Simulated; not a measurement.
# O2S2Pr2Cu2, r2SCAN: a self-consistent calculation at fixed positions

Program: an electronic-structure code (development build), plane waves with its own PAW datasets. The cell matches entry 1526831 of the Crystallography Open Database, at 0.971 times its volume per atom.

## Input

Lengths are in Å, energies in eV and positions fractional. Keys for the starting density, mixing and convergence are left out.

```yaml
crystal:
  lattice:
    - [3.903119, 0.0, 0.0]
    - [0.0, 3.903119, 0.0]
    - [0.0, 0.0, 8.356768]
  atoms:
    - { symbol: O, position: [0.75, 0.25, 0.0] }
    - { symbol: O, position: [0.25, 0.75, 0.0] }
    - { symbol: S, position: [0.25, 0.25, 0.6678] }
    - { symbol: S, position: [0.75, 0.75, 0.3322] }
    - { symbol: Pr, position: [0.25, 0.25, 0.14671] }
    - { symbol: Pr, position: [0.75, 0.75, 0.85329] }
    - { symbol: Cu, position: [0.75, 0.25, 0.5] }
    - { symbol: Cu, position: [0.25, 0.75, 0.5] }
kpoints:
  mp_grid: { grid: [5, 5, 2], shift: [0.0, 0.0, 0.5] }
magnetization:
  spin_polarized: false
scf:
  occupations: { method: fermi_dirac }
  lower_state_search: standard
hamiltonian:
  pseudopotentials: { kind: paw }
  xc: r2scan
basis:
  ecutwfc: 500
```

## Result

- Free energy: -30118.3784 eV per cell, -3764.7973 eV per atom (its zero depends on the PAW datasets)
- Energy extrapolated to zero smearing: -30118.0658 eV per cell
- Valence electrons: 88
- k-points at the start of the run: 25 (the crystal's symmetry wasn't imposed)
- Spin: not polarised

Electrons near each atom are the smooth valence density's integral over a sphere (radii in Å: O 0.95, S 1.32, Pr 1.40, Cu 1.40). The spheres may overlap, only waves up to 11 Å⁻¹ are summed, and the values aren't ionic charges.

| Atom | Electrons |
|---|---|
| O 1 | 5.76 |
| O 2 | 5.76 |
| S 3 | 5.49 |
| S 4 | 5.49 |
| Pr 5 | 10.47 |
| Pr 6 | 10.47 |
| Cu 7 | 18.66 |
| Cu 8 | 18.66 |

Long-wave Fourier components of the smooth valence density, as its integral over the cell times exp(-iG·r), in electrons:

| h k l | d, Å | Re | Im |
|---|---|---|---|
| 0 0 1 | 8.357 | -16.4 | 0.00 |
| 0 0 2 | 4.178 | 34.9 | 0.00 |
| 0 1 1 | 3.536 | -5.08 | 0.00 |
| 0 1 -1 | 3.536 | 5.07 | 0.00 |
| 1 0 1 | 3.536 | -5.08 | 0.00 |
| 1 0 -1 | 3.536 | 5.07 | 0.00 |
| 0 1 2 | 2.852 | -14.2 | 0.00 |
| 0 1 -2 | 2.852 | 14.2 | 0.00 |
| 1 0 2 | 2.852 | -14.2 | 0.00 |
| 1 0 -2 | 2.852 | 14.2 | 0.00 |
| 0 0 3 | 2.786 | -24.3 | 0.00 |
| 1 1 0 | 2.760 | 22.3 | 0.00 |
| 1 -1 0 | 2.760 | -22.3 | 0.00 |
| 1 1 1 | 2.621 | -22.6 | 0.00 |

This state isn't known to be the ground state.
